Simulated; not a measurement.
# H2Te2, PBE: a self-consistent calculation at fixed positions

Program: an electronic-structure code (development build), plane waves with its own PAW datasets. The cell is a known structure type with other elements put in, then strained and with its atoms displaced. It was generated, and needn't be a real material.

## Input

Lengths are in Å, energies in eV and positions fractional. Keys for the starting density, mixing and convergence are left out.

```yaml
crystal:
  lattice:
    - [3.818498, 0.039559, -0.047143]
    - [-1.87499, 3.307376, -0.069808]
    - [-0.070107, -0.160347, 5.243896]
  atoms:
    - { symbol: H, position: [0.971238, 0.000735, 0.994792] }
    - { symbol: H, position: [0.044825, 0.969797, 0.476737] }
    - { symbol: Te, position: [0.327263, 0.605091, 0.266958] }
    - { symbol: Te, position: [0.690141, 0.378573, 0.79667] }
kpoints:
  mp_grid: { grid: [5, 5, 4], shift: [0.5, 0.0, 0.0] }
magnetization:
  spin_polarized: false
scf:
  occupations: { method: fermi_dirac }
  lower_state_search: "off"
hamiltonian:
  pseudopotentials: { kind: paw }
  xc: pbe
basis:
  ecutwfc: 420
```

## Result

- Free energy: -13988.3891 eV per cell, -3497.0973 eV per atom (its zero depends on the PAW datasets)
- Energy extrapolated to zero smearing: -13988.3581 eV per cell
- Valence electrons: 34
- k-points at the start of the run: 51
- Spin: not polarised

Electrons near each atom are the smooth valence density's integral over a sphere (radii in Å: H 0.66, Te 1.40). The spheres may overlap, only waves up to 11 Å⁻¹ are summed, and the values aren't ionic charges.

| Atom | Electrons |
|---|---|
| H 1 | 0.51 |
| H 2 | 0.50 |
| Te 3 | 13.89 |
| Te 4 | 13.89 |

Long-wave Fourier components of the smooth valence density, as its integral over the cell times exp(-iG·r), in electrons:

| h k l | d, Å | Re | Im |
|---|---|---|---|
| 0 0 1 | 5.236 | 2.39 | -0.57 |
| 1 0 0 | 3.338 | -7.10 | 0.39 |
| 0 1 0 | 3.322 | -14.0 | -0.66 |
| 1 -1 0 | 3.282 | -4.24 | 0.40 |
| 0 1 -1 | 2.882 | -12.5 | -3.25 |
| 1 0 -1 | 2.882 | 15.4 | 2.59 |
| 1 -1 1 | 2.790 | 15.5 | -4.58 |
| 1 -1 -1 | 2.772 | -16.9 | -1.17 |
| 1 0 1 | 2.752 | -15.8 | 4.31 |
| 0 1 1 | 2.734 | 9.83 | -1.65 |
| 0 0 2 | 2.618 | -13.8 | 6.49 |
| 0 1 -2 | 2.117 | 8.01 | 3.39 |
| 1 0 -2 | 2.113 | 7.74 | 2.33 |
| 1 -1 2 | 2.054 | 5.68 | -2.66 |

This state isn't known to be the ground state.
